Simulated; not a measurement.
# P2, r2SCAN: a self-consistent calculation at fixed positions

Program: an electronic-structure code (development build), plane waves with its own PAW datasets. The system is an isolated atom, molecule or cluster in a periodic box.

## Input

Lengths are in Å, energies in eV and positions fractional. Keys for the starting density, mixing and convergence are left out.

```yaml
crystal:
  lattice:
    - [9.691599, 0.0, 0.0]
    - [0.0, 8.164787, 0.0]
    - [0.0, 0.0, 8.318211]
  atoms:
    - { symbol: P, position: [0.401645883, 0.544274806, 0.521099794], spin: 1.0 }
    - { symbol: P, position: [0.598354117, 0.455725194, 0.478900206], spin: 1.0 }
kpoints:
  mp_grid: { grid: [1, 1, 1], shift: [0.0, 0.0, 0.0] }
magnetization:
  spin_polarized: true
scf:
  occupations: { method: gaussian, width: 0.0548 }
hamiltonian:
  pseudopotentials: { kind: paw }
  xc: r2scan
basis:
  ecutwfc: 500
```

## Result

- Free energy: -1515.9723 eV per cell, -757.9861 eV per atom (its zero depends on the PAW datasets)
- Energy extrapolated to zero smearing: -1515.9723 eV per cell
- Valence electrons: 10
- k-points at the start of the run: 1
- Spin: collinear, with every site's spin moment under 0.01 μB

Electrons near each atom are the smooth valence density's integral over a sphere (radii in Å: P 1.39). The spheres may overlap, only waves up to 11 Å⁻¹ are summed, and the values aren't ionic charges.

| Atom | Electrons |
|---|---|
| P 1 | 4.22 |
| P 2 | 4.22 |

Long-wave Fourier components of the smooth valence density, as its integral over the cell times exp(-iG·r), in electrons:

| h k l | d, Å | Re | Im |
|---|---|---|---|
| 1 0 0 | 9.692 | -7.39 | 0.00 |
| 0 0 1 | 8.318 | -8.59 | 0.00 |
| 0 1 0 | 8.165 | -8.30 | 0.00 |
| 1 0 1 | 6.312 | 6.92 | 0.00 |
| 1 0 -1 | 6.312 | 5.77 | 0.00 |
| 1 1 0 | 6.244 | 7.33 | 0.00 |
| 1 -1 0 | 6.244 | 4.95 | 0.00 |
| 0 1 1 | 5.827 | 6.88 | 0.00 |
| 0 1 -1 | 5.827 | 7.41 | 0.00 |
| 1 1 1 | 4.994 | -6.61 | 0.00 |
| 1 1 -1 | 4.994 | -6.03 | 0.00 |
| 1 -1 1 | 4.994 | -4.92 | 0.00 |
| 1 -1 -1 | 4.994 | -3.59 | 0.00 |
| 2 0 0 | 4.846 | 2.34 | 0.00 |

This state isn't known to be the ground state.
